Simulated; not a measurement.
# InAg2Ce, PBE: a self-consistent calculation at fixed positions

Program: an electronic-structure code (development build), plane waves with its own PAW datasets. The cell is strained, with displaced atoms. It was generated, and needn't be a real material.

## Input

Lengths are in Å, energies in eV and positions fractional. Keys for the starting density, mixing and convergence are left out.

```yaml
crystal:
  lattice:
    - [-0.030741, 3.618833, 3.561972]
    - [3.584189, -0.026168, 3.557399]
    - [3.618125, 3.648195, -0.060104]
  atoms:
    - { symbol: In, position: [0.518764, 0.468543, 0.536841] }
    - { symbol: Ag, position: [0.272031, 0.243954, 0.241274] }
    - { symbol: Ag, position: [0.750015, 0.743526, 0.755637] }
    - { symbol: Ce, position: [0.978683, 0.984089, 0.99] }
kpoints:
  mp_grid: { grid: [4, 4, 4], shift: [0.5, 0.5, 0.0] }
magnetization:
  spin_polarized: false
scf:
  occupations: { method: fermi_dirac }
  lower_state_search: "off"
hamiltonian:
  pseudopotentials: { kind: paw }
  xc: pbe
basis:
  ecutwfc: 420
```

## Result

- Free energy: -27355.5247 eV per cell, -6838.8812 eV per atom (its zero depends on the PAW datasets)
- Energy extrapolated to zero smearing: -27355.3883 eV per cell
- Valence electrons: 63
- k-points at the start of the run: 32
- Spin: not polarised

Electrons near each atom are the smooth valence density's integral over a sphere (radii in Å: In 1.40, Ag 1.40, Ce 1.40). The spheres may overlap, only waves up to 11 Å⁻¹ are summed, and the values aren't ionic charges.

| Atom | Electrons |
|---|---|
| In 1 | 11.42 |
| Ag 2 | 18.07 |
| Ag 3 | 18.08 |
| Ce 4 | 9.32 |

Long-wave Fourier components of the smooth valence density, as its integral over the cell times exp(-iG·r), in electrons:

| h k l | d, Å | Re | Im |
|---|---|---|---|
| 0 0 1 | 4.225 | -0.92 | 2.67 |
| 1 0 0 | 4.179 | -4.66 | 2.22 |
| 0 1 0 | 4.172 | -2.46 | -1.18 |
| 1 1 1 | 4.132 | -2.02 | 3.47 |
| 1 0 1 | 3.646 | -14.3 | -0.10 |
| 0 1 1 | 3.616 | -13.7 | -0.71 |
| 1 1 0 | 3.589 | -13.8 | 2.93 |
| 0 1 -1 | 2.578 | 31.4 | 3.47 |
| 1 0 -1 | 2.571 | 31.7 | -0.78 |
| 1 1 2 | 2.568 | 31.2 | -1.48 |
| 1 -1 0 | 2.567 | 31.4 | -4.29 |
| 2 1 1 | 2.538 | 30.8 | -2.31 |
| 1 2 1 | 2.525 | 31.1 | 1.94 |
| 1 0 2 | 2.207 | -2.72 | 3.59 |

This state isn't known to be the ground state.
